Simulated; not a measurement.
# Mo4Se8Ga, a composed functional: a self-consistent calculation at fixed positions

Program: an electronic-structure code (development build), plane waves with its own PAW datasets. The cell matches entry 4003982 of the Crystallography Open Database, at 1.029 times its volume per atom.

## Input

Lengths are in Å, energies in eV and positions fractional. Keys for the starting density, mixing and convergence are left out.

```yaml
crystal:
  lattice:
    - [3.644196, 2.103977, 5.872998]
    - [-3.644196, 2.103977, 5.872998]
    - [0.0, -4.207964, 5.872998]
  atoms:
    - { symbol: Mo, position: [0.4011, 0.4011, 0.4011] }
    - { symbol: Mo, position: [0.3971, 0.8055, 0.3971] }
    - { symbol: Mo, position: [0.3971, 0.3971, 0.8055] }
    - { symbol: Mo, position: [0.8055, 0.3971, 0.3971] }
    - { symbol: Se, position: [0.6358, 0.6358, 0.6358] }
    - { symbol: Se, position: [0.6389, 0.09, 0.6389] }
    - { symbol: Se, position: [0.6389, 0.6389, 0.09] }
    - { symbol: Se, position: [0.09, 0.6389, 0.6389] }
    - { symbol: Se, position: [0.1364, 0.1364, 0.1364] }
    - { symbol: Se, position: [0.1379, 0.5903, 0.1379] }
    - { symbol: Se, position: [0.1379, 0.1379, 0.5903] }
    - { symbol: Se, position: [0.5903, 0.1379, 0.1379] }
    - { symbol: Ga, position: [0.0, 0.0, 0.0] }
kpoints:
  mp_grid: { grid: [3, 3, 3], shift: [0.5, 0.5, 0.5] }
magnetization:
  spin_polarized: false
scf:
  occupations: { method: gaussian, width: 0.1205 }
  lower_state_search: "off"
hamiltonian:
  pseudopotentials: { kind: paw }
  xc: { exchange: b88, correlation: lyp }
basis:
  ecutwfc: 420
```

## Result

- Free energy: -67517.6295 eV per cell, -5193.6638 eV per atom (its zero depends on the PAW datasets)
- Energy extrapolated to zero smearing: -67517.5868 eV per cell
- Valence electrons: 197
- k-points at the start of the run: 6
- Spin: not polarised

Electrons near each atom are the smooth valence density's integral over a sphere (radii in Å: Mo 1.40, Se 1.40, Ga 1.40). The spheres may overlap, only waves up to 11 Å⁻¹ are summed, and the values aren't ionic charges.

| Atom | Electrons |
|---|---|
| Mo 1 | 12.75 |
| Mo 2 | 12.75 |
| Mo 3 | 12.75 |
| Mo 4 | 12.75 |
| Se 5 | 15.23 |
| Se 6 | 15.24 |
| Se 7 | 15.24 |
| Se 8 | 15.24 |
| Se 9 | 15.17 |
| Se 10 | 15.13 |
| Se 11 | 15.13 |
| Se 12 | 15.13 |
| Ga 13 | 12.21 |

Long-wave Fourier components of the smooth valence density, as its integral over the cell times exp(-iG·r), in electrons:

| h k l | d, Å | Re | Im |
|---|---|---|---|
| 0 0 1 | 5.942 | -12.8 | -9.86 |
| 0 1 0 | 5.942 | -12.8 | -9.86 |
| 1 0 0 | 5.942 | -12.8 | -9.86 |
| 1 1 1 | 5.873 | -14.1 | 9.83 |
| 0 1 1 | 5.131 | 8.60 | 0.12 |
| 1 0 1 | 5.131 | 8.60 | 0.12 |
| 1 1 0 | 5.131 | 8.60 | 0.12 |
| 0 1 -1 | 3.644 | 15.0 | 0.00 |
| 1 -1 0 | 3.644 | 15.0 | 0.00 |
| 1 0 -1 | 3.644 | 15.0 | 0.00 |
| 1 1 2 | 3.612 | 15.1 | -0.59 |
| 1 2 1 | 3.612 | 15.1 | -0.59 |
| 2 1 1 | 3.612 | 15.1 | -0.59 |
| 1 -1 -1 | 3.107 | 15.9 | -10.9 |

This state isn't known to be the ground state.
